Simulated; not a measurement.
# CaAl2Br2, PBE: a self-consistent calculation at fixed positions

Program: an electronic-structure code (development build), plane waves with its own PAW datasets. The cell is a known structure type with other elements put in, at an estimated volume. It was generated, and needn't be a real material.

## Input

Lengths are in Å, energies in eV and positions fractional. Keys for the starting density, mixing and convergence are left out.

```yaml
crystal:
  lattice:
    - [4.524039, 0.0, 0.0]
    - [-2.262019, 3.917938, 0.0]
    - [0.0, 0.0, 7.775011]
  atoms:
    - { symbol: Ca, position: [0.0, 0.0, 0.0] }
    - { symbol: Al, position: [0.3333, 0.6667, 0.6293] }
    - { symbol: Al, position: [0.6667, 0.3333, 0.3707] }
    - { symbol: Br, position: [0.3333, 0.6667, 0.26217] }
    - { symbol: Br, position: [0.6667, 0.3333, 0.73783] }
kpoints:
  mp_grid: { grid: [5, 5, 3], shift: [0.0, 0.0, 0.5] }
magnetization:
  spin_polarized: false
scf:
  occupations: { method: fermi_dirac }
  lower_state_search: "off"
hamiltonian:
  pseudopotentials: { kind: paw }
  xc: pbe
basis:
  ecutwfc: 420
```

## Result

- Free energy: -8457.5979 eV per cell, -1691.5196 eV per atom (its zero depends on the PAW datasets)
- Energy extrapolated to zero smearing: -8457.5493 eV per cell
- Valence electrons: 30
- k-points at the start of the run: 24
- Spin: not polarised

Electrons near each atom are the smooth valence density's integral over a sphere (radii in Å: Ca 1.40, Al 1.40, Br 1.40). The spheres may overlap, only waves up to 11 Å⁻¹ are summed, and the values aren't ionic charges.

| Atom | Electrons |
|---|---|
| Ca 1 | 8.31 |
| Al 2 | 1.84 |
| Al 3 | 1.84 |
| Br 4 | 6.12 |
| Br 5 | 6.12 |

Long-wave Fourier components of the smooth valence density, as its integral over the cell times exp(-iG·r), in electrons:

| h k l | d, Å | Re | Im |
|---|---|---|---|
| 0 0 1 | 7.775 | 4.64 | 0.00 |
| 0 1 0 | 3.918 | 1.44 | 0.00 |
| 1 0 0 | 3.918 | 1.44 | 0.00 |
| 1 -1 0 | 3.918 | 1.43 | 0.00 |
| 0 0 2 | 3.888 | -1.44 | 0.00 |
| 0 1 1 | 3.499 | 12.1 | 0.00 |
| 0 1 -1 | 3.499 | 1.84 | 0.00 |
| 1 0 1 | 3.499 | 1.84 | 0.00 |
| 1 0 -1 | 3.499 | 12.1 | 0.00 |
| 1 -1 1 | 3.499 | 12.1 | 0.00 |
| 1 -1 -1 | 3.499 | 1.85 | 0.00 |
| 0 1 2 | 2.760 | 7.52 | 0.00 |
| 0 1 -2 | 2.760 | 7.71 | 0.00 |
| 1 0 2 | 2.760 | 7.71 | 0.00 |

This state isn't known to be the ground state.
